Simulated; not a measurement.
# Mn2O2Cl2, r2SCAN +U with spin-orbit coupling: a self-consistent calculation at fixed positions

Program: an electronic-structure code (development build), plane waves with its own PAW datasets. The cell is a known structure type with other elements put in, then strained and with its atoms displaced. It was generated, and needn't be a real material.

## Input

Lengths are in Å, energies in eV and positions fractional. Keys for the starting density, mixing and convergence are left out.

```yaml
crystal:
  lattice:
    - [3.640276, 0.026058, 0.013339]
    - [0.026058, 3.57509, -0.008372]
    - [0.022424, -0.014074, 6.08306]
  atoms:
    - { symbol: Mn, position: [0.052797, 0.459503, 0.20482], spin: 4.5, spin_axis: [0.00369, -0.00231, 0.99999] }
    - { symbol: Mn, position: [0.461882, 0.014405, 0.814201], spin: 4.5, spin_axis: [0.00369, -0.00231, 0.99999] }
    - { symbol: O, position: [0.023308, 0.026337, 0.023964] }
    - { symbol: O, position: [0.533906, 0.508684, 0.980085] }
    - { symbol: Cl, position: [0.011031, 0.566936, 0.644705] }
    - { symbol: Cl, position: [0.483701, 0.982926, 0.373523] }
kpoints:
  mp_grid: { grid: [5, 5, 3], shift: [0.5, 0.5, 0.5] }
magnetization:
  noncollinear: true
  spin_orbit: true
scf:
  occupations: { method: fermi_dirac }
hamiltonian:
  pseudopotentials: { kind: paw_fr }
  xc: r2scan
  hubbard:
    projectors: all-electron-ortho-atomic
    sites: [{ species: Mn, l: d, u_eff: 1.48 }]
basis:
  ecutwfc: 500
```

## Result

- Free energy: -11110.1637 eV per cell, -1851.6939 eV per atom (its zero depends on the PAW datasets)
- Energy extrapolated to zero smearing: -11110.1265 eV per cell
- Valence electrons: 56
- k-points at the start of the run: 75
- Spin: spinor wavefunctions
- Total spin moment of the cell: about (0.0, 0.0, 8.0) μB

Electrons near each atom are the smooth valence density's integral over a sphere (radii in Å: Mn 1.40, O 0.95, Cl 1.28). The spheres may overlap, only waves up to 11 Å⁻¹ are summed, and the values aren't ionic charges. The spin moments are the program's own, under a smooth weight round each atom that overlaps its neighbours', so an atom can show some of a neighbour's spin and they needn't add up to the total.

| Atom | Electrons | Spin moment (x, y, z), μB |
|---|---|---|
| Mn 1 | 14.11 | 0.01, -0.01, 3.95 |
| Mn 2 | 14.14 | 0.01, -0.01, 3.93 |
| O 3 | 5.64 | 0.00, 0.00, 0.05 |
| O 4 | 5.60 | 0.00, 0.00, -0.04 |
| Cl 5 | 6.33 | 0.00, 0.00, 0.04 |
| Cl 6 | 6.33 | 0.00, 0.00, 0.05 |

Eigenvalues of the Hubbard occupation matrices (spin and orbital together):

- Mn 1 3d: 0.04 0.06 0.07 0.09 0.14 0.79 0.97 0.98 0.99 0.99
- Mn 2 3d: 0.05 0.06 0.07 0.10 0.13 0.81 0.94 0.98 0.99 0.99

Long-wave Fourier components of the smooth valence density, as its integral over the cell times exp(-iG·r), in electrons:

| h k l | d, Å | Re | Im |
|---|---|---|---|
| 0 0 1 | 6.083 | 12.3 | -0.22 |
| 1 0 0 | 3.640 | -0.22 | -6.83 |
| 0 1 0 | 3.575 | 0.59 | -2.17 |
| 1 0 1 | 3.134 | -2.16 | -15.7 |
| 1 0 -1 | 3.113 | 0.40 | 13.3 |
| 0 1 -1 | 3.088 | 3.38 | -15.5 |
| 0 1 1 | 3.076 | -2.04 | 9.86 |
| 0 0 2 | 3.041 | -8.05 | 1.77 |
| 1 1 0 | 2.569 | -15.9 | -2.25 |
| 1 -1 0 | 2.532 | -13.7 | 0.68 |
| 1 1 1 | 2.368 | 4.61 | -2.42 |
| 1 1 -1 | 2.365 | 3.34 | -3.10 |
| 1 -1 1 | 2.345 | 12.7 | -0.55 |
| 1 0 2 | 2.342 | -1.90 | -12.8 |

This state isn't known to be the ground state.
